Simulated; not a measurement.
# Be3AuPd5Gd5, PBE: a self-consistent calculation at fixed positions

Program: an electronic-structure code (development build), plane waves with its own PAW datasets. The cell is a stack of two films. It was generated, and needn't be a real material.

## Input

Lengths are in Å, energies in eV and positions fractional. Keys for the starting density, mixing and convergence are left out.

```yaml
crystal:
  lattice:
    - [3.517109, -0.023681, 0.008429]
    - [-0.023681, 3.507138, -0.013652]
    - [0.051874, -0.084023, 21.734679]
  atoms:
    - { symbol: Be, position: [0.253782, 0.472016, 0.132892] }
    - { symbol: Be, position: [0.793812, 0.473629, 0.041587] }
    - { symbol: Be, position: [0.232485, 0.992855, 0.038204] }
    - { symbol: Au, position: [0.7953, 0.987675, 0.127342] }
    - { symbol: Pd, position: [0.479734, 0.51734, 0.225919] }
    - { symbol: Pd, position: [0.47795, 0.554096, 0.382922] }
    - { symbol: Pd, position: [0.482382, 0.536056, 0.537608] }
    - { symbol: Pd, position: [0.475936, 0.527463, 0.702616] }
    - { symbol: Pd, position: [0.490109, 0.541822, 0.860309] }
    - { symbol: Gd, position: [0.932107, 0.075898, 0.301195] }
    - { symbol: Gd, position: [0.959523, 0.067125, 0.464297] }
    - { symbol: Gd, position: [0.978826, 0.077133, 0.619127] }
    - { symbol: Gd, position: [0.966207, 0.032573, 0.780923] }
    - { symbol: Gd, position: [0.960855, 0.105918, 0.937331] }
kpoints:
  mp_grid: { grid: [5, 5, 1], shift: [0.5, 0.0, 0.5] }
magnetization:
  spin_polarized: false
scf:
  occupations: { method: fermi_dirac }
  lower_state_search: "off"
hamiltonian:
  pseudopotentials: { kind: paw }
  xc: pbe
basis:
  ecutwfc: 420
```

## Result

- Free energy: -94923.3839 eV per cell, -6780.2417 eV per atom (its zero depends on the PAW datasets)
- Energy extrapolated to zero smearing: -94921.2555 eV per cell
- Valence electrons: 205
- k-points at the start of the run: 13
- Spin: not polarised

Electrons near each atom are the smooth valence density's integral over a sphere (radii in Å: Be 1.31, Au 1.40, Pd 1.40, Gd 1.40). The spheres may overlap, only waves up to 11 Å⁻¹ are summed, and the values aren't ionic charges.

| Atom | Electrons |
|---|---|
| Be 1 | 2.07 |
| Be 2 | 1.76 |
| Be 3 | 1.82 |
| Au 4 | 17.93 |
| Pd 5 | 17.31 |
| Pd 6 | 17.29 |
| Pd 7 | 17.35 |
| Pd 8 | 17.30 |
| Pd 9 | 17.34 |
| Gd 10 | 15.93 |
| Gd 11 | 15.96 |
| Gd 12 | 15.92 |
| Gd 13 | 15.94 |
| Gd 14 | 16.00 |

Long-wave Fourier components of the smooth valence density, as its integral over the cell times exp(-iG·r), in electrons:

| h k l | d, Å | Re | Im |
|---|---|---|---|
| 0 0 1 | 21.734 | -19.6 | 4.97 |
| 0 0 2 | 10.867 | -15.2 | 8.95 |
| 0 0 3 | 7.245 | -15.4 | 8.31 |
| 0 0 4 | 5.434 | -8.80 | 6.73 |
| 0 0 5 | 4.347 | -13.9 | 8.62 |
| 0 0 6 | 3.622 | -7.62 | 6.61 |
| 1 0 0 | 3.517 | -3.43 | 19.1 |
| 0 1 0 | 3.507 | 1.82 | -10.6 |
| 1 0 1 | 3.474 | 17.3 | 12.6 |
| 1 0 -1 | 3.469 | -0.87 | 3.96 |
| 0 1 -1 | 3.466 | 11.0 | 2.46 |
| 0 1 1 | 3.458 | 15.3 | -3.60 |
| 1 0 2 | 3.351 | 18.8 | -0.11 |
| 0 1 -2 | 3.345 | 8.06 | 4.25 |

This state isn't known to be the ground state.
